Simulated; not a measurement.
# C4O4, PBE: a self-consistent calculation at fixed positions

Program: an electronic-structure code (development build), plane waves with its own PAW datasets. The cell is strained, with displaced atoms. It was generated, and needn't be a real material.

## Input

Lengths are in Å, energies in eV and positions fractional. Keys for the starting density, mixing and convergence are left out.

```yaml
crystal:
  lattice:
    - [5.81917058, 0.00471125, 0.05345524]
    - [0.00471125, 5.78452957, 0.02901741]
    - [0.05345524, 0.02901741, 5.83864236]
  atoms:
    - { symbol: C, position: [0.97107589, 0.96454392, 0.96072967] }
    - { symbol: C, position: [0.55035033, 0.03154946, 0.45605108] }
    - { symbol: C, position: [0.46831759, 0.55199128, 0.05009031] }
    - { symbol: C, position: [0.03056742, 0.44853867, 0.53903477] }
    - { symbol: O, position: [0.06605606, 0.05226609, 0.05657801] }
    - { symbol: O, position: [0.43303881, 0.93005118, 0.56647309] }
    - { symbol: O, position: [0.56436944, 0.42959157, 0.93186246] }
    - { symbol: O, position: [0.92560847, 0.58258169, 0.43308618] }
kpoints:
  mp_grid: { grid: [3, 3, 3], shift: [0.0, 0.5, 0.5] }
magnetization:
  spin_polarized: false
scf:
  occupations: { method: cold, width: 0.0266 }
  lower_state_search: "off"
hamiltonian:
  pseudopotentials: { kind: paw }
  xc: pbe
basis:
  ecutwfc: 420
```

## Result

- Free energy: -3263.0821 eV per cell, -407.8853 eV per atom (its zero depends on the PAW datasets)
- Energy extrapolated to zero smearing: -3263.0821 eV per cell
- Valence electrons: 40
- k-points at the start of the run: 14
- Spin: not polarised

Electrons near each atom are the smooth valence density's integral over a sphere (radii in Å: C 1.06, O 0.95). The spheres may overlap, only waves up to 11 Å⁻¹ are summed, and the values aren't ionic charges.

| Atom | Electrons |
|---|---|
| C 1 | 5.90 |
| C 2 | 4.93 |
| C 3 | 4.72 |
| C 4 | 4.54 |
| O 5 | 6.41 |
| O 6 | 6.06 |
| O 7 | 5.98 |
| O 8 | 5.92 |

Long-wave Fourier components of the smooth valence density, as its integral over the cell times exp(-iG·r), in electrons:

| h k l | d, Å | Re | Im |
|---|---|---|---|
| 0 0 1 | 5.838 | 0.09 | 0.06 |
| 1 0 0 | 5.818 | 0.02 | 0.59 |
| 0 1 0 | 5.784 | 0.74 | 1.07 |
| 1 0 1 | 4.159 | 0.51 | -4.71 |
| 0 1 1 | 4.130 | 0.95 | -4.45 |
| 1 1 0 | 4.105 | 0.64 | -4.79 |
| 1 -1 0 | 4.099 | 0.63 | -5.12 |
| 0 1 -1 | 4.088 | -0.41 | -4.87 |
| 1 0 -1 | 4.084 | -0.07 | 3.46 |
| 1 1 1 | 3.390 | 23.6 | 1.16 |
| 1 -1 1 | 3.364 | 22.2 | -1.37 |
| 1 -1 -1 | 3.345 | 22.3 | 0.42 |
| 1 1 -1 | 3.327 | 22.5 | -1.04 |
| 0 0 2 | 2.919 | 18.7 | 0.37 |

This state isn't known to be the ground state.
